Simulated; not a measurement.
# Ge2Cl6Rb2, r2SCAN: a self-consistent calculation at fixed positions

Program: an electronic-structure code (development build), plane waves with its own PAW datasets. The cell is strained, with displaced atoms. It was generated, and needn't be a real material.

## Input

Lengths are in Å, energies in eV and positions fractional. Keys for the starting density, mixing and convergence are left out.

```yaml
crystal:
  lattice:
    - [8.053559, -0.046282, -0.166489]
    - [-0.040216, 6.847592, 0.011408]
    - [-1.761145, 0.018602, 5.608807]
  atoms:
    - { symbol: Ge, position: [0.120039, 0.24629, 0.078002] }
    - { symbol: Ge, position: [0.880898, 0.745217, 0.91687] }
    - { symbol: Cl, position: [0.13116, 0.246804, 0.671176] }
    - { symbol: Cl, position: [0.87397, 0.755915, 0.317917] }
    - { symbol: Cl, position: [0.314085, 0.008265, 0.185463] }
    - { symbol: Cl, position: [0.676959, 0.509817, 0.814611] }
    - { symbol: Cl, position: [0.67591, 0.991203, 0.811445] }
    - { symbol: Cl, position: [0.332442, 0.48879, 0.197256] }
    - { symbol: Rb, position: [0.704806, 0.251999, 0.323229] }
    - { symbol: Rb, position: [0.291469, 0.739434, 0.674169] }
kpoints:
  mp_grid: { grid: [3, 3, 3], shift: [0.5, 0.5, 0.5] }
magnetization:
  spin_polarized: false
scf:
  occupations: { method: gaussian, width: 0.1745 }
  lower_state_search: "off"
hamiltonian:
  pseudopotentials: { kind: paw }
  xc: r2scan
basis:
  ecutwfc: 500
```

## Result

- Free energy: -21677.8825 eV per cell, -2167.7882 eV per atom (its zero depends on the PAW datasets)
- Energy extrapolated to zero smearing: -21677.8825 eV per cell
- Valence electrons: 88
- k-points at the start of the run: 14
- Spin: not polarised

Electrons near each atom are the smooth valence density's integral over a sphere (radii in Å: Ge 1.40, Cl 1.28, Rb 1.40). The spheres may overlap, only waves up to 11 Å⁻¹ are summed, and the values aren't ionic charges.

| Atom | Electrons |
|---|---|
| Ge 1 | 12.78 |
| Ge 2 | 12.80 |
| Cl 3 | 6.21 |
| Cl 4 | 6.23 |
| Cl 5 | 6.27 |
| Cl 6 | 6.27 |
| Cl 7 | 6.25 |
| Cl 8 | 6.25 |
| Rb 9 | 7.44 |
| Rb 10 | 7.44 |

Long-wave Fourier components of the smooth valence density, as its integral over the cell times exp(-iG·r), in electrons:

| h k l | d, Å | Re | Im |
|---|---|---|---|
| 1 0 0 | 7.633 | 12.2 | -0.24 |
| 0 1 0 | 6.847 | -0.31 | -0.06 |
| 0 0 1 | 5.571 | 18.5 | 0.02 |
| 1 0 -1 | 5.394 | 17.6 | 0.30 |
| 1 -1 0 | 5.123 | 13.6 | -0.64 |
| 1 1 0 | 5.072 | -11.9 | 0.05 |
| 0 1 1 | 4.328 | -13.2 | -0.38 |
| 0 1 -1 | 4.315 | 13.7 | 0.52 |
| 1 -1 -1 | 4.258 | 17.3 | -0.40 |
| 1 1 -1 | 4.217 | -16.8 | 0.01 |
| 1 0 1 | 3.941 | 1.97 | 0.62 |
| 2 0 0 | 3.817 | -19.1 | -0.28 |
| 2 0 -1 | 3.757 | -4.82 | 0.15 |
| 0 2 0 | 3.424 | -21.9 | -1.36 |

This state isn't known to be the ground state.
